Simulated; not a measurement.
# SnLiMgPd, HSE06: a self-consistent calculation at fixed positions

Program: an electronic-structure code (development build), plane waves with its own PAW datasets. The cell is strained, with displaced atoms. It was generated, and needn't be a real material.

## Input

Lengths are in Å, energies in eV and positions fractional. Keys for the starting density, mixing and convergence are left out.

```yaml
crystal:
  lattice:
    - [0.009055, 3.224826, 3.305329]
    - [3.193845, -0.007032, 3.321416]
    - [3.202519, 3.249586, -0.015706]
  atoms:
    - { symbol: Sn, position: [0.972078, 0.999557, 0.002807] }
    - { symbol: Li, position: [0.716009, 0.800511, 0.755653] }
    - { symbol: Mg, position: [0.525828, 0.457928, 0.536745] }
    - { symbol: Pd, position: [0.218921, 0.215148, 0.276893], spin: 1.0 }
kpoints:
  mp_grid: { grid: [3, 3, 3], shift: [0, 0, 0] }
magnetization:
  spin_polarized: true
scf:
  occupations: { method: fermi_dirac, width: 0.0157 }
hamiltonian:
  pseudopotentials: { kind: paw }
  xc: hse06
basis:
  ecutwfc: 420
```

## Result

The hybrid ran on the mesh above. Its free energy and density were then corrected to a 5×5×5 mesh, by adding the change that a PBE run showed between the two meshes.

- Free energy: -15134.9150 eV per cell, -3783.7287 eV per atom (its zero depends on the PAW datasets)
- Valence electrons: 45
- k-points at the start of the run: 14
- Spin: collinear, with every site's spin moment under 0.01 μB

Electrons near each atom are the smooth valence density's integral over a sphere (radii in Å: Sn 1.40, Li 1.40, Mg 1.40, Pd 1.40). The spheres may overlap, only waves up to 11 Å⁻¹ are summed, and the values aren't ionic charges.

| Atom | Electrons |
|---|---|
| Sn 1 | 12.32 |
| Li 2 | 2.87 |
| Mg 3 | 9.00 |
| Pd 4 | 17.41 |

Long-wave Fourier components of the smooth valence density, as the integral over the cell of the density times exp(-iG·r), in electrons:

| h k l | d, Å | Re | Im |
|---|---|---|---|
| 0 0 1 | 3.772 | -0.10 | -9.72 |
| 0 1 0 | 3.758 | 5.82 | -13.3 |
| 1 1 1 | 3.749 | -1.78 | 13.7 |
| 1 0 0 | 3.734 | 4.03 | -8.30 |
| 1 1 0 | 3.321 | 2.58 | -2.55 |
| 1 0 1 | 3.241 | 1.03 | -2.14 |
| 0 1 1 | 3.194 | 1.81 | 0.19 |
| 0 1 -1 | 2.331 | 21.7 | 6.08 |
| 2 1 1 | 2.308 | 21.5 | 4.18 |
| 1 2 1 | 2.302 | 21.7 | 5.15 |
| 1 0 -1 | 2.302 | 22.1 | 5.18 |
| 1 1 2 | 2.281 | 22.2 | -0.92 |
| 1 -1 0 | 2.268 | 21.7 | -0.91 |
| 1 1 -1 | 1.997 | 3.83 | -5.49 |

This state isn't known to be the ground state.
